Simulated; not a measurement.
# Lu4Pb2Ni4, HSE06: a self-consistent calculation at fixed positions

Program: an electronic-structure code (development build), plane waves with its own PAW datasets. The cell is a known structure type with other elements put in, at an estimated volume. It was generated, and needn't be a real material.

## Input

Lengths are in Å, energies in eV and positions fractional. Keys for the starting density, mixing and convergence are left out.

```yaml
crystal:
  lattice:
    - [7.440149, 0.0, 0.0]
    - [0.0, 7.440149, 0.0]
    - [0.0, 0.0, 3.495217]
  atoms:
    - { symbol: Lu, position: [0.1727, 0.6727, 0.5] }
    - { symbol: Lu, position: [0.3273, 0.1727, 0.5] }
    - { symbol: Lu, position: [0.8273, 0.3273, 0.5] }
    - { symbol: Lu, position: [0.6727, 0.8273, 0.5] }
    - { symbol: Pb, position: [0.0, 0.0, 0.0] }
    - { symbol: Pb, position: [0.5, 0.5, 0.0] }
    - { symbol: Ni, position: [0.3749, 0.8749, 0.0] }
    - { symbol: Ni, position: [0.1251, 0.3749, 0.0] }
    - { symbol: Ni, position: [0.6251, 0.1251, 0.0] }
    - { symbol: Ni, position: [0.8749, 0.6251, 0.0] }
kpoints:
  mp_grid: { grid: [2, 2, 3], shift: [0, 0, 0] }
magnetization:
  spin_polarized: false
scf:
  occupations: { method: fermi_dirac, width: 0.0207 }
hamiltonian:
  pseudopotentials: { kind: paw }
  xc: hse06
basis:
  ecutwfc: 420
```

## Result

The hybrid ran on the mesh above. Its free energy and density were then corrected to a 3×3×5 mesh, by adding the change that a PBE run showed between the two meshes.

- Free energy: -106104.7440 eV per cell, -10610.4744 eV per atom (its zero depends on the PAW datasets)
- Valence electrons: 200
- k-points at the start of the run: 6
- Spin: not polarised

Electrons near each atom are the smooth valence density's integral over a sphere (radii in Å: Lu 1.40, Pb 1.40, Ni 1.38). The spheres may overlap, only waves up to 11 Å⁻¹ are summed, and the values aren't ionic charges.

| Atom | Electrons |
|---|---|
| Lu 1 | 22.84 |
| Lu 2 | 22.84 |
| Lu 3 | 22.84 |
| Lu 4 | 22.84 |
| Pb 5 | 12.17 |
| Pb 6 | 12.17 |
| Ni 7 | 17.72 |
| Ni 8 | 17.72 |
| Ni 9 | 17.72 |
| Ni 10 | 17.72 |

Long-wave Fourier components of the smooth valence density, as the integral over the cell of the density times exp(-iG·r), in electrons:

| h k l | d, Å | Re | Im |
|---|---|---|---|
| 1 1 0 | 5.261 | -29.3 | 0.00 |
| 1 -1 0 | 5.261 | -29.3 | 0.00 |
| 0 2 0 | 3.720 | -25.0 | 0.00 |
| 2 0 0 | 3.720 | -25.0 | 0.00 |
| 0 0 1 | 3.495 | 1.62 | 0.00 |
| 1 2 0 | 3.327 | -12.4 | 0.00 |
| 1 -2 0 | 3.327 | 12.4 | 0.00 |
| 2 1 0 | 3.327 | 12.4 | 0.00 |
| 2 -1 0 | 3.327 | -12.4 | 0.00 |
| 1 1 1 | 2.911 | 2.26 | 0.00 |
| 1 1 -1 | 2.911 | 2.26 | 0.00 |
| 1 -1 1 | 2.911 | 2.26 | 0.00 |
| 1 -1 -1 | 2.911 | 2.26 | 0.00 |
| 2 2 0 | 2.631 | 33.1 | 0.00 |

This state isn't known to be the ground state. Spin polarisation was switched off, and a magnetic state may lie much lower.
